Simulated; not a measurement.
# KSmIr2, PBE: a self-consistent calculation at fixed positions

Program: an electronic-structure code (development build), plane waves with its own PAW datasets. The cell is a known structure type with other elements put in, then strained and with its atoms displaced. It was generated, and needn't be a real material.

## Input

Lengths are in Å, energies in eV and positions fractional. Keys for the starting density, mixing and convergence are left out.

```yaml
crystal:
  lattice:
    - [4.017296, -0.001615, 0.009444]
    - [-2.010046, 3.479487, -0.001525]
    - [-1.992552, 1.166841, 7.034221]
  atoms:
    - { symbol: K, position: [0.997388, 0.002838, 0.002199] }
    - { symbol: Sm, position: [0.506707, 0.503352, 0.493438] }
    - { symbol: Ir, position: [0.240956, 0.765656, 0.70907] }
    - { symbol: Ir, position: [0.751375, 0.225951, 0.296405] }
kpoints:
  mp_grid: { grid: [5, 5, 3], shift: [0.0, 0.5, 0.0] }
magnetization:
  spin_polarized: false
scf:
  occupations: { method: fermi_dirac }
  lower_state_search: "off"
hamiltonian:
  pseudopotentials: { kind: paw }
  xc: pbe
basis:
  ecutwfc: 420
```

## Result

- Free energy: -33646.3557 eV per cell, -8411.5889 eV per atom (its zero depends on the PAW datasets)
- Energy extrapolated to zero smearing: -33646.0689 eV per cell
- Valence electrons: 59
- k-points at the start of the run: 38
- Spin: not polarised

Electrons near each atom are the smooth valence density's integral over a sphere (radii in Å: K 1.40, Sm 1.40, Ir 1.40). The spheres may overlap, only waves up to 11 Å⁻¹ are summed, and the values aren't ionic charges.

| Atom | Electrons |
|---|---|
| K 1 | 7.97 |
| Sm 2 | 14.05 |
| Ir 3 | 15.86 |
| Ir 4 | 15.93 |

Long-wave Fourier components of the smooth valence density, as its integral over the cell times exp(-iG·r), in electrons:

| h k l | d, Å | Re | Im |
|---|---|---|---|
| 0 0 1 | 7.038 | -14.5 | -0.53 |
| 0 0 2 | 3.519 | -3.84 | 1.33 |
| 1 0 0 | 3.434 | -3.35 | 0.53 |
| 1 -1 -1 | 3.432 | -1.44 | 0.90 |
| 0 1 0 | 3.431 | -1.28 | 0.17 |
| 1 -1 0 | 3.308 | -6.63 | 0.03 |
| 0 1 1 | 3.306 | -6.66 | -0.18 |
| 1 0 -1 | 3.298 | -6.25 | -1.50 |
| 1 0 1 | 2.911 | 31.7 | 0.13 |
| 0 1 -1 | 2.902 | 31.0 | 0.24 |
| 1 -1 -2 | 2.901 | 31.0 | 0.02 |
| 1 -1 1 | 2.690 | 4.39 | -0.20 |
| 0 1 2 | 2.687 | 4.27 | -0.73 |
| 1 0 -2 | 2.678 | 5.74 | 1.68 |

This state isn't known to be the ground state.
